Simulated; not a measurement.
# Y4S4F4, r2SCAN: a self-consistent calculation at fixed positions

Program: an electronic-structure code (development build), plane waves with its own PAW datasets. The cell is a crystal's, with a point defect. It was generated, and needn't be a real material.

## Input

Lengths are in Å, energies in eV and positions fractional. Keys for the starting density, mixing and convergence are left out.

```yaml
crystal:
  lattice:
    - [3.97172, -0.05303, 0.035209]
    - [-2.031786, 3.430579, -0.008369]
    - [0.144874, 0.043879, 16.252826]
  atoms:
    - { symbol: "Y", position: [0.326319, 0.695711, 0.248326] }
    - { symbol: "Y", position: [0.683464, 0.353536, 0.749763] }
    - { symbol: S, position: [0.341649, 0.663192, 0.751479] }
    - { symbol: F, position: [0.64038, 0.327499, 0.251504] }
    - { symbol: F, position: [0.309995, 0.628983, 0.089703] }
    - { symbol: S, position: [0.647972, 0.336032, 0.588482] }
    - { symbol: S, position: [0.338509, 0.673295, 0.414872] }
    - { symbol: S, position: [0.657743, 0.342359, 0.921444] }
    - { symbol: F, position: [0.011263, 0.026941, 0.245839] }
    - { symbol: F, position: [0.993689, 0.004305, 0.751417] }
    - { symbol: "Y", position: [0.997922, 0.980519, 0.996672] }
    - { symbol: "Y", position: [0.002237, 0.003039, 0.496491] }
kpoints:
  mp_grid: { grid: [5, 5, 2], shift: [0.0, 0.0, 0.0] }
magnetization:
  spin_polarized: false
scf:
  occupations: { method: cold, width: 0.0657 }
  lower_state_search: "off"
hamiltonian:
  pseudopotentials: { kind: paw }
  xc: r2scan
basis:
  ecutwfc: 500
```

## Result

- Free energy: -22319.7016 eV per cell, -1859.9751 eV per atom (its zero depends on the PAW datasets)
- Energy extrapolated to zero smearing: -22319.6997 eV per cell
- Valence electrons: 96
- k-points at the start of the run: 26
- Spin: not polarised

Electrons near each atom are the smooth valence density's integral over a sphere (radii in Å: Y 1.40, S 1.32, F 0.96). The spheres may overlap, only waves up to 11 Å⁻¹ are summed, and the values aren't ionic charges.

| Atom | Electrons |
|---|---|
| Y 1 | 8.83 |
| Y 2 | 9.68 |
| S 3 | 6.01 |
| F 4 | 6.81 |
| F 5 | 6.68 |
| S 6 | 5.47 |
| S 7 | 5.55 |
| S 8 | 5.54 |
| F 9 | 6.81 |
| F 10 | 6.83 |
| Y 11 | 8.86 |
| Y 12 | 8.89 |

Long-wave Fourier components of the smooth valence density, as its integral over the cell times exp(-iG·r), in electrons:

| h k l | d, Å | Re | Im |
|---|---|---|---|
| 0 0 1 | 16.251 | 1.26 | -1.79 |
| 0 0 2 | 8.125 | -15.0 | -1.10 |
| 0 0 3 | 5.417 | -0.55 | -0.29 |
| 0 0 4 | 4.063 | 40.3 | 0.56 |
| 1 -1 0 | 3.470 | 6.09 | -0.97 |
| 0 1 0 | 3.403 | 4.13 | -0.47 |
| 1 -1 1 | 3.403 | 8.10 | 4.23 |
| 1 0 0 | 3.390 | 5.08 | -1.12 |
| 1 -1 -1 | 3.385 | -9.23 | -1.32 |
| 0 1 1 | 3.335 | 5.58 | 2.59 |
| 1 0 1 | 3.331 | -10.8 | 0.30 |
| 0 1 -1 | 3.327 | -9.83 | 1.43 |
| 1 0 -1 | 3.307 | 10.6 | -4.38 |
| 0 0 5 | 3.250 | -0.89 | -2.37 |

This state isn't known to be the ground state.
